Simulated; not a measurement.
# YbLiZn2P2, r2SCAN: a self-consistent calculation at fixed positions

Program: an electronic-structure code (development build), plane waves with its own PAW datasets. The cell is a crystal's, with a point defect. It was generated, and needn't be a real material.

## Input

Lengths are in Å, energies in eV and positions fractional. Keys for the starting density, mixing and convergence are left out.

```yaml
crystal:
  lattice:
    - [-2.863717, 5.893903, 2.880943]
    - [2.920386, 0.009427, 2.918759]
    - [2.91252, 2.962707, 0.017293]
  atoms:
    - { symbol: Yb, position: [0.384743, 0.142006, 0.744983] }
    - { symbol: Li, position: [0.867839, 0.624502, 0.788927] }
    - { symbol: Zn, position: [0.121557, 0.377297, 0.207087] }
    - { symbol: Zn, position: [0.627237, 0.853974, 0.276133] }
    - { symbol: P, position: [0.004153, 0.996292, 0.973735] }
    - { symbol: P, position: [0.506378, 0.487415, 0.024038] }
kpoints:
  mp_grid: { grid: [3, 5, 5], shift: [0.0, 0.0, 0.0] }
magnetization:
  spin_polarized: false
scf:
  occupations: { method: fermi_dirac, width: 0.012 }
  lower_state_search: standard
hamiltonian:
  pseudopotentials: { kind: paw }
  xc: r2scan
basis:
  ecutwfc: 500
```

## Result

- Free energy: -22183.2792 eV per cell, -3697.2132 eV per atom (its zero depends on the PAW datasets)
- Energy extrapolated to zero smearing: -22183.2788 eV per cell
- Valence electrons: 61
- k-points at the start of the run: 38
- Spin: not polarised

Electrons near each atom are the smooth valence density's integral over a sphere (radii in Å: Yb 1.40, Li 1.40, Zn 1.40, P 1.39). The spheres may overlap, only waves up to 11 Å⁻¹ are summed, and the values aren't ionic charges.

| Atom | Electrons |
|---|---|
| Yb 1 | 22.53 |
| Li 2 | 2.93 |
| Zn 3 | 11.37 |
| Zn 4 | 11.42 |
| P 5 | 4.72 |
| P 6 | 4.96 |

Long-wave Fourier components of the smooth valence density, as its integral over the cell times exp(-iG·r), in electrons:

| h k l | d, Å | Re | Im |
|---|---|---|---|
| 1 0 0 | 6.694 | -14.4 | -12.2 |
| 1 0 1 | 3.553 | 14.5 | -13.5 |
| 0 1 1 | 3.524 | 10.2 | 9.28 |
| 0 1 0 | 3.514 | 8.84 | -11.8 |
| 1 1 1 | 3.391 | -0.30 | -1.68 |
| 1 -1 0 | 3.377 | 6.43 | -2.14 |
| 0 0 1 | 3.364 | 5.34 | 2.05 |
| 2 0 0 | 3.347 | 6.58 | 1.21 |
| 2 0 1 | 2.952 | -30.7 | 0.57 |
| 1 -1 -1 | 2.902 | -30.8 | 0.71 |
| 1 1 0 | 2.901 | -30.8 | 1.66 |
| 2 1 1 | 2.692 | -9.75 | 13.5 |
| 2 -1 0 | 2.681 | -10.5 | 11.3 |
| 1 0 -1 | 2.652 | -6.12 | 8.11 |

This state isn't known to be the ground state.
